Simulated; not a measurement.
# Br6B2H2, PBE: a self-consistent calculation at fixed positions

Program: an electronic-structure code (development build), plane waves with its own PAW datasets. The cell is a known structure type with other elements put in, then strained and with its atoms displaced. It was generated, and needn't be a real material.

## Input

Lengths are in Å, energies in eV and positions fractional. Keys for the starting density, mixing and convergence are left out.

```yaml
crystal:
  lattice:
    - [3.19011, 5.525451, -0.022996]
    - [-3.197461, 5.529695, -0.032113]
    - [0.010505, -0.036659, 7.318719]
  atoms:
    - { symbol: Br, position: [0.690122, 0.926186, 0.010053] }
    - { symbol: Br, position: [0.053015, 0.652779, 0.500925] }
    - { symbol: Br, position: [0.382355, 0.685957, 0.989827] }
    - { symbol: Br, position: [0.283416, 0.054358, 0.487499] }
    - { symbol: Br, position: [0.935692, 0.356169, 0.0065] }
    - { symbol: Br, position: [0.613428, 0.324713, 0.487406] }
    - { symbol: B, position: [0.642747, 0.680514, 0.087821] }
    - { symbol: B, position: [0.348778, 0.327515, 0.578735] }
    - { symbol: H, position: [0.659514, 0.657141, 0.227514] }
    - { symbol: H, position: [0.327601, 0.342175, 0.734793] }
kpoints:
  mp_grid: { grid: [3, 3, 3], shift: [0.0, 0.5, 0.5] }
magnetization:
  spin_polarized: false
scf:
  occupations: { method: fermi_dirac }
  lower_state_search: "off"
hamiltonian:
  pseudopotentials: { kind: paw }
  xc: pbe
basis:
  ecutwfc: 420
```

## Result

- Free energy: -17042.5971 eV per cell, -1704.2597 eV per atom (its zero depends on the PAW datasets)
- Energy extrapolated to zero smearing: -17042.3858 eV per cell
- Valence electrons: 50
- k-points at the start of the run: 14
- Spin: not polarised

Electrons near each atom are the smooth valence density's integral over a sphere (radii in Å: Br 1.40, B 1.15, H 0.66). The spheres may overlap, only waves up to 11 Å⁻¹ are summed, and the values aren't ionic charges.

| Atom | Electrons |
|---|---|
| Br 1 | 6.22 |
| Br 2 | 6.02 |
| Br 3 | 6.27 |
| Br 4 | 6.01 |
| Br 5 | 6.03 |
| Br 6 | 6.24 |
| B 7 | 3.87 |
| B 8 | 3.37 |
| H 9 | 0.93 |
| H 10 | 0.81 |

Long-wave Fourier components of the smooth valence density, as its integral over the cell times exp(-iG·r), in electrons:

| h k l | d, Å | Re | Im |
|---|---|---|---|
| 0 0 1 | 7.318 | -0.03 | -1.28 |
| 0 1 0 | 5.534 | -4.10 | 1.01 |
| 1 0 0 | 5.527 | -4.75 | -0.11 |
| 1 1 0 | 5.527 | -2.74 | -1.29 |
| 1 1 -1 | 4.432 | 2.31 | -9.20 |
| 0 1 -1 | 4.430 | -2.53 | 8.22 |
| 1 0 -1 | 4.416 | -4.31 | 8.67 |
| 1 0 1 | 4.405 | 2.61 | 9.18 |
| 0 1 1 | 4.398 | 2.35 | 7.30 |
| 1 1 1 | 4.390 | -4.30 | -8.40 |
| 0 0 2 | 3.659 | 22.5 | -2.66 |
| 1 -1 0 | 3.194 | -2.07 | -0.16 |
| 1 2 0 | 3.194 | -5.13 | -1.08 |
| 2 1 0 | 3.190 | -4.39 | -0.51 |

This state isn't known to be the ground state.
